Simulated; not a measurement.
# ErS2Bi, PBE: a self-consistent calculation at fixed positions

Program: an electronic-structure code (development build), plane waves with its own PAW datasets. The cell is a known structure type with other elements put in, then strained and with its atoms displaced. It was generated, and needn't be a real material.

## Input

Lengths are in Å, energies in eV and positions fractional. Keys for the starting density, mixing and convergence are left out.

```yaml
crystal:
  lattice:
    - [2.081548, 3.468523, -0.008589]
    - [-1.990692, 3.416067, 0.047248]
    - [-2.126589, 1.163416, 7.831426]
  atoms:
    - { symbol: Er, position: [0.989387, 0.003865, 0.992588] }
    - { symbol: S, position: [0.283996, 0.469643, 0.795967] }
    - { symbol: S, position: [0.723967, 0.520899, 0.216568] }
    - { symbol: Bi, position: [0.502305, 0.999867, 0.501146] }
kpoints:
  mp_grid: { grid: [5, 6, 3], shift: [0.0, 0.0, 0.5] }
magnetization:
  spin_polarized: false
scf:
  occupations: { method: fermi_dirac }
  lower_state_search: "off"
hamiltonian:
  pseudopotentials: { kind: paw }
  xc: pbe
basis:
  ecutwfc: 420
```

## Result

- Free energy: -26290.5885 eV per cell, -6572.6471 eV per atom (its zero depends on the PAW datasets)
- Energy extrapolated to zero smearing: -26290.2761 eV per cell
- Valence electrons: 49
- k-points at the start of the run: 46
- Spin: not polarised

Electrons near each atom are the smooth valence density's integral over a sphere (radii in Å: Er 1.40, S 1.32, Bi 1.40). The spheres may overlap, only waves up to 11 Å⁻¹ are summed, and the values aren't ionic charges.

| Atom | Electrons |
|---|---|
| Er 1 | 19.94 |
| S 2 | 5.30 |
| S 3 | 5.23 |
| Bi 4 | 12.50 |

Long-wave Fourier components of the smooth valence density, as its integral over the cell times exp(-iG·r), in electrons:

| h k l | d, Å | Re | Im |
|---|---|---|---|
| 0 0 1 | 7.795 | 9.60 | 0.93 |
| 0 0 2 | 3.897 | 20.0 | 1.95 |
| 1 0 0 | 3.495 | 5.58 | 1.20 |
| 0 1 1 | 3.441 | 6.32 | 0.39 |
| 1 0 -1 | 3.409 | 18.0 | 0.16 |
| 1 1 0 | 3.399 | 7.04 | 0.80 |
| 1 1 1 | 3.312 | 18.0 | 1.41 |
| 0 1 0 | 3.295 | 17.8 | -0.56 |
| 0 1 2 | 3.019 | 27.4 | 0.64 |
| 1 0 1 | 3.007 | 27.1 | 1.15 |
| 1 1 -1 | 2.951 | 27.1 | 0.12 |
| 1 0 -2 | 2.849 | 5.16 | -0.45 |
| 1 1 2 | 2.787 | 4.21 | 2.26 |
| 0 1 -1 | 2.745 | 4.81 | -1.15 |

This state isn't known to be the ground state.
